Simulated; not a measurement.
# S4Au2Nb2, PBE: a self-consistent calculation at fixed positions

Program: an electronic-structure code (development build), plane waves with its own PAW datasets. The cell is a known structure type with other elements put in, then strained and with its atoms displaced. It was generated, and needn't be a real material.

## Input

Lengths are in Å, energies in eV and positions fractional. Keys for the starting density, mixing and convergence are left out.

```yaml
crystal:
  lattice:
    - [1.6784, 2.866614, 0.012461]
    - [-1.636471, 2.842406, 0.03564]
    - [-0.108232, 0.129676, 15.395608]
  atoms:
    - { symbol: S, position: [0.043265, 0.021771, 0.159475] }
    - { symbol: S, position: [0.003847, 0.036822, 0.662104] }
    - { symbol: S, position: [0.972623, 0.966306, 0.34472] }
    - { symbol: S, position: [0.045821, 0.95451, 0.839604] }
    - { symbol: Au, position: [0.984661, 0.015833, 0.496227] }
    - { symbol: Au, position: [0.992721, 0.986778, 0.999763] }
    - { symbol: Nb, position: [0.376074, 0.240317, 0.254175], spin: 1, spin_axis: [-0.70564, -0.49121, 0.51067] }
    - { symbol: Nb, position: [0.754746, 0.574612, 0.768307], spin: 1, spin_axis: [0.29663, 0.87881, 0.37376] }
kpoints:
  mp_grid: { grid: [6, 6, 2], shift: [0.5, 0.5, 0.5] }
magnetization:
  noncollinear: true
  spin_orbit: false
scf:
  occupations: { method: gaussian, width: 0.0335 }
hamiltonian:
  pseudopotentials: { kind: paw }
  xc: pbe
basis:
  ecutwfc: 420
```

## Result

- Free energy: -39013.7893 eV per cell, -4876.7237 eV per atom (its zero depends on the PAW datasets)
- Energy extrapolated to zero smearing: -39013.7884 eV per cell
- Valence electrons: 88
- k-points at the start of the run: 36
- Spin: spinor wavefunctions, with every site's spin moment under 0.01 μB

Electrons near each atom are the smooth valence density's integral over a sphere (radii in Å: S 1.32, Au 1.40, Nb 1.40). The spheres may overlap, only waves up to 11 Å⁻¹ are summed, and the values aren't ionic charges.

| Atom | Electrons |
|---|---|
| S 1 | 5.72 |
| S 2 | 5.51 |
| S 3 | 5.81 |
| S 4 | 6.19 |
| Au 5 | 17.74 |
| Au 6 | 17.72 |
| Nb 7 | 11.98 |
| Nb 8 | 12.23 |

Long-wave Fourier components of the smooth valence density, as its integral over the cell times exp(-iG·r), in electrons:

| h k l | d, Å | Re | Im |
|---|---|---|---|
| 0 0 1 | 15.393 | 1.05 | -0.34 |
| 0 0 2 | 7.696 | 3.37 | 4.28 |
| 0 0 3 | 5.131 | -2.61 | -1.15 |
| 0 0 4 | 3.848 | 34.8 | -2.90 |
| 0 0 5 | 3.079 | 3.22 | -2.23 |
| 1 0 0 | 2.885 | 27.5 | 2.57 |
| 1 1 0 | 2.854 | 23.4 | -0.67 |
| 0 1 0 | 2.848 | 26.1 | -3.43 |
| 1 0 -1 | 2.837 | 10.5 | -5.20 |
| 1 0 1 | 2.833 | -10.3 | 3.99 |
| 1 1 1 | 2.815 | 9.93 | 1.76 |
| 0 1 1 | 2.811 | -9.78 | -3.57 |
| 1 1 -1 | 2.798 | -10.4 | -1.74 |
| 0 1 -1 | 2.790 | 8.40 | 8.85 |

This state isn't known to be the ground state.
